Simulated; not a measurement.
# Y2O8V2, a composed functional: a self-consistent calculation at fixed positions

Program: an electronic-structure code (development build), plane waves with its own PAW datasets. The cell is a known structure type with other elements put in, at an estimated volume. It was generated, and needn't be a real material.

## Input

Lengths are in Å, energies in eV and positions fractional. Keys for the starting density, mixing and convergence are left out.

```yaml
crystal:
  lattice:
    - [-3.590756, 3.590756, 3.178786]
    - [3.590756, -3.590756, 3.178786]
    - [3.590756, 3.590756, -3.178786]
  atoms:
    - { symbol: "Y", position: [0.0, 0.0, 0.0] }
    - { symbol: "Y", position: [0.75, 0.25, 0.5] }
    - { symbol: O, position: [0.54, 0.35, 0.19] }
    - { symbol: O, position: [0.1, 0.41, 0.31] }
    - { symbol: O, position: [0.16, 0.35, 0.81] }
    - { symbol: O, position: [0.1, 0.79, 0.69] }
    - { symbol: O, position: [0.21, 0.9, 0.31] }
    - { symbol: O, position: [0.65, 0.46, 0.81] }
    - { symbol: O, position: [0.59, 0.9, 0.69] }
    - { symbol: O, position: [0.65, 0.84, 0.19] }
    - { symbol: V, position: [0.5, 0.5, 0.0] }
    - { symbol: V, position: [0.25, 0.75, 0.5] }
kpoints:
  mp_grid: { grid: [4, 4, 4], shift: [0.0, 0.0, 0.0] }
magnetization:
  spin_polarized: false
scf:
  occupations: { method: fermi_dirac }
  lower_state_search: "off"
hamiltonian:
  pseudopotentials: { kind: paw }
  xc: { exchange: b88, correlation: pbe }
basis:
  ecutwfc: 420
```

## Result

- Free energy: -18126.1262 eV per cell, -1510.5105 eV per atom (its zero depends on the PAW datasets)
- Energy extrapolated to zero smearing: -18126.1262 eV per cell
- Valence electrons: 96
- k-points at the start of the run: 13
- Spin: not polarised

Electrons near each atom are the smooth valence density's integral over a sphere (radii in Å: Y 1.40, O 0.95, V 1.40). The spheres may overlap, only waves up to 11 Å⁻¹ are summed, and the values aren't ionic charges.

| Atom | Electrons |
|---|---|
| Y 1 | 8.78 |
| Y 2 | 8.78 |
| O 3 | 5.78 |
| O 4 | 5.78 |
| O 5 | 5.78 |
| O 6 | 5.78 |
| O 7 | 5.78 |
| O 8 | 5.78 |
| O 9 | 5.78 |
| O 10 | 5.78 |
| V 11 | 15.56 |
| V 12 | 15.56 |

Long-wave Fourier components of the smooth valence density, as its integral over the cell times exp(-iG·r), in electrons:

| h k l | d, Å | Re | Im |
|---|---|---|---|
| 0 1 0 | 4.760 | -5.97 | 5.97 |
| 0 1 -1 | 4.760 | -5.97 | -5.97 |
| 1 0 0 | 4.760 | -5.97 | -5.97 |
| 1 0 -1 | 4.760 | -5.97 | 5.97 |
| 1 -1 1 | 3.591 | 36.0 | 0.00 |
| 1 -1 -1 | 3.591 | 36.0 | 0.00 |
| 0 1 -2 | 2.867 | -8.86 | 8.86 |
| 1 0 1 | 2.867 | -8.86 | 8.86 |
| 0 1 1 | 2.867 | -8.86 | -8.86 |
| 1 0 -2 | 2.867 | -8.86 | -8.86 |
| 1 -2 0 | 2.867 | -8.86 | 8.86 |
| 1 -2 1 | 2.867 | -8.86 | -8.86 |
| 2 -1 0 | 2.867 | -8.86 | 8.86 |
| 2 -1 -1 | 2.867 | -8.86 | -8.86 |

This state isn't known to be the ground state.
